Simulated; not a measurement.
# Sr2F2Cl2, a composed functional: a self-consistent calculation at fixed positions

Program: an electronic-structure code (development build), plane waves with its own PAW datasets. The cell is strained, with displaced atoms. It was generated, and needn't be a real material.

## Input

Lengths are in Å, energies in eV and positions fractional. Keys for the starting density, mixing and convergence are left out.

```yaml
crystal:
  lattice:
    - [4.226817, -0.073949, 0.01182]
    - [-0.073949, 4.149281, 0.086226]
    - [0.019933, 0.145412, 7.309223]
  atoms:
    - { symbol: Sr, position: [0.264515, 0.236015, 0.188946] }
    - { symbol: Sr, position: [0.768666, 0.738224, 0.803643] }
    - { symbol: F, position: [0.736023, 0.286818, 0.02222] }
    - { symbol: F, position: [0.258899, 0.738948, 0.981189] }
    - { symbol: Cl, position: [0.193997, 0.22921, 0.682986] }
    - { symbol: Cl, position: [0.774373, 0.741155, 0.33655] }
kpoints:
  mp_grid: { grid: [3, 3, 2], shift: [0, 0, 0] }
magnetization:
  spin_polarized: false
scf:
  occupations: { method: fermi_dirac, width: 0.0884 }
hamiltonian:
  pseudopotentials: { kind: paw }
  xc:
    exchange: hjs_pbesol
    correlation: pbesol
    exx: { coeff: 0.348, omega: 0.22 }
basis:
  ecutwfc: 420
```

## Result

The hybrid ran on the mesh above. Its free energy and density were then corrected to a 4×4×3 mesh, by adding the change that a PBEsol run showed between the two meshes.

- Free energy: -10792.2208 eV per cell, -1798.7035 eV per atom (its zero depends on the PAW datasets)
- Valence electrons: 48
- k-points at the start of the run: 10
- Spin: not polarised

Electrons near each atom are the smooth valence density's integral over a sphere (radii in Å: Sr 1.40, F 0.96, Cl 1.28). The spheres may overlap, only waves up to 11 Å⁻¹ are summed, and the values aren't ionic charges.

| Atom | Electrons |
|---|---|
| Sr 1 | 7.97 |
| Sr 2 | 7.99 |
| F 3 | 6.77 |
| F 4 | 6.76 |
| Cl 5 | 6.27 |
| Cl 6 | 6.24 |

Long-wave Fourier components of the smooth valence density, as its integral over the cell times exp(-iG·r), in electrons:

| h k l | d, Å | Re | Im |
|---|---|---|---|
| 0 0 1 | 7.304 | 13.6 | 0.35 |
| 1 0 0 | 4.225 | 1.82 | 0.23 |
| 0 1 0 | 4.145 | -1.43 | 0.20 |
| 0 1 1 | 3.670 | -6.05 | -0.55 |
| 1 0 1 | 3.668 | -3.13 | 1.13 |
| 0 0 2 | 3.652 | -1.80 | -0.02 |
| 1 0 -1 | 3.647 | -0.60 | -2.85 |
| 0 1 -1 | 3.543 | 2.23 | -0.60 |
| 1 -1 0 | 3.013 | 5.30 | -2.72 |
| 1 1 0 | 2.908 | -4.37 | -1.77 |
| 1 -1 -1 | 2.810 | -8.81 | -1.85 |
| 0 1 2 | 2.797 | -15.3 | -0.13 |
| 1 0 2 | 2.772 | -9.59 | 0.43 |
| 1 -1 1 | 2.761 | -11.6 | -1.18 |

This state isn't known to be the ground state.
